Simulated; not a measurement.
# RbBa4Au3, r2SCAN: a self-consistent calculation at fixed positions

Program: an electronic-structure code (development build), plane waves with its own PAW datasets. The cell is a known structure type with other elements put in, at an estimated volume. It was generated, and needn't be a real material.

## Input

Lengths are in Å, energies in eV and positions fractional. Keys for the starting density, mixing and convergence are left out.

```yaml
crystal:
  lattice:
    - [4.759344, 0.0, 0.0]
    - [-2.379672, 4.121717, 0.0]
    - [-2.379672, 1.373906, 13.097269]
  atoms:
    - { symbol: Rb, position: [0.5, 0.5, 0.5] }
    - { symbol: Ba, position: [0.08647, 0.91353, 0.25941] }
    - { symbol: Ba, position: [0.91353, 0.08647, 0.74059] }
    - { symbol: Ba, position: [0.30242, 0.69758, 0.90726] }
    - { symbol: Ba, position: [0.69758, 0.30242, 0.09274] }
    - { symbol: Au, position: [0.231, 0.769, 0.693] }
    - { symbol: Au, position: [0.769, 0.231, 0.307] }
    - { symbol: Au, position: [0.0, 0.0, 0.0] }
kpoints:
  mp_grid: { grid: [5, 5, 2], shift: [0.0, 0.0, 0.0] }
magnetization:
  spin_polarized: false
scf:
  occupations: { method: fermi_dirac }
  lower_state_search: "off"
hamiltonian:
  pseudopotentials: { kind: paw }
  xc: r2scan
basis:
  ecutwfc: 500
```

## Result

- Free energy: -66626.1020 eV per cell, -8328.2628 eV per atom (its zero depends on the PAW datasets)
- Energy extrapolated to zero smearing: -66626.0015 eV per cell
- Valence electrons: 106
- k-points at the start of the run: 18
- Spin: not polarised

Electrons near each atom are the smooth valence density's integral over a sphere (radii in Å: Rb 1.40, Ba 1.40, Au 1.40). The spheres may overlap, only waves up to 11 Å⁻¹ are summed, and the values aren't ionic charges.

| Atom | Electrons |
|---|---|
| Rb 1 | 7.47 |
| Ba 2 | 7.57 |
| Ba 3 | 7.57 |
| Ba 4 | 7.58 |
| Ba 5 | 7.58 |
| Au 6 | 18.10 |
| Au 7 | 18.10 |
| Au 8 | 18.10 |

Long-wave Fourier components of the smooth valence density, as its integral over the cell times exp(-iG·r), in electrons:

| h k l | d, Å | Re | Im |
|---|---|---|---|
| 0 0 1 | 13.097 | 11.5 | 0.00 |
| 0 0 2 | 6.549 | -10.6 | 0.00 |
| 0 0 3 | 4.366 | 35.5 | 0.00 |
| 0 1 0 | 4.099 | 18.0 | 0.00 |
| 1 0 0 | 4.099 | 18.0 | 0.00 |
| 1 -1 -1 | 4.099 | 18.0 | 0.00 |
| 0 1 1 | 4.034 | -11.5 | 0.00 |
| 1 0 -1 | 4.034 | -11.5 | 0.00 |
| 1 -1 0 | 4.034 | -11.5 | 0.00 |
| 0 1 -1 | 3.801 | 41.1 | 0.00 |
| 1 0 1 | 3.801 | 41.1 | 0.00 |
| 1 -1 -2 | 3.801 | 41.1 | 0.00 |
| 0 1 2 | 3.650 | 6.29 | 0.00 |
| 1 0 -2 | 3.650 | 6.29 | 0.00 |

This state isn't known to be the ground state.
